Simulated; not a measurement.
# Te4Th2I4, r2SCAN: a self-consistent calculation at fixed positions

Program: an electronic-structure code (development build), plane waves with its own PAW datasets. The cell is strained, with displaced atoms. It was generated, and needn't be a real material.

## Input

Lengths are in Å, energies in eV and positions fractional. Keys for the starting density, mixing and convergence are left out.

```yaml
crystal:
  lattice:
    - [7.611729, 0.00447, -0.01068]
    - [3.801671, -7.240535, -0.004921]
    - [2.802029, 0.00206, -7.20842]
  atoms:
    - { symbol: Te, position: [0.153598, 0.018687, 0.598514] }
    - { symbol: Te, position: [0.917191, 0.992643, 0.322667] }
    - { symbol: Th, position: [0.092233, 0.753151, 0.014876] }
    - { symbol: Th, position: [0.846537, 0.308648, 0.000358] }
    - { symbol: Te, position: [0.632105, 0.013616, 0.136647] }
    - { symbol: Te, position: [0.373989, 0.999173, 0.87448] }
    - { symbol: I, position: [0.404829, 0.609488, 0.299849] }
    - { symbol: I, position: [0.949336, 0.618495, 0.713485] }
    - { symbol: I, position: [0.566409, 0.42167, 0.755441] }
    - { symbol: I, position: [0.002617, 0.382014, 0.277171] }
kpoints:
  mp_grid: { grid: [3, 3, 3], shift: [0.5, 0.5, 0.0] }
magnetization:
  spin_polarized: false
scf:
  occupations: { method: methfessel_paxton, width: 0.0547 }
  lower_state_search: "off"
hamiltonian:
  pseudopotentials: { kind: paw }
  xc: r2scan
basis:
  ecutwfc: 500
```

## Result

- Free energy: -84589.8781 eV per cell, -8458.9878 eV per atom (its zero depends on the PAW datasets)
- Energy extrapolated to zero smearing: -84589.8781 eV per cell
- Valence electrons: 156
- k-points at the start of the run: 14
- Spin: not polarised

Electrons near each atom are the smooth valence density's integral over a sphere (radii in Å: Te 1.40, Th 1.40, I 1.40). The spheres may overlap, only waves up to 11 Å⁻¹ are summed, and the values aren't ionic charges.

| Atom | Electrons |
|---|---|
| Te 1 | 13.97 |
| Te 2 | 14.17 |
| Th 3 | 8.44 |
| Th 4 | 8.39 |
| Te 5 | 14.09 |
| Te 6 | 13.99 |
| I 7 | 15.09 |
| I 8 | 15.11 |
| I 9 | 15.14 |
| I 10 | 15.14 |

Long-wave Fourier components of the smooth valence density, as its integral over the cell times exp(-iG·r), in electrons:

| h k l | d, Å | Re | Im |
|---|---|---|---|
| 0 1 0 | 7.243 | 6.08 | 0.97 |
| 0 0 1 | 7.205 | 9.97 | -5.48 |
| 1 0 0 | 6.371 | 16.3 | 0.31 |
| 1 1 0 | 6.366 | 15.0 | -7.74 |
| 1 0 1 | 5.806 | -6.52 | 0.61 |
| 1 1 1 | 5.802 | -0.44 | -1.59 |
| 0 1 -1 | 5.108 | 8.14 | 3.84 |
| 0 1 1 | 5.107 | 3.74 | -9.32 |
| 1 0 -1 | 4.147 | -21.3 | 16.3 |
| 1 1 -1 | 4.146 | -21.3 | 14.1 |
| 1 -1 0 | 3.993 | -11.2 | -7.47 |
| 1 2 0 | 3.989 | -24.1 | 2.48 |
| 1 -1 1 | 3.842 | 32.1 | 0.98 |
| 1 2 1 | 3.838 | 36.8 | 0.84 |

This state isn't known to be the ground state.
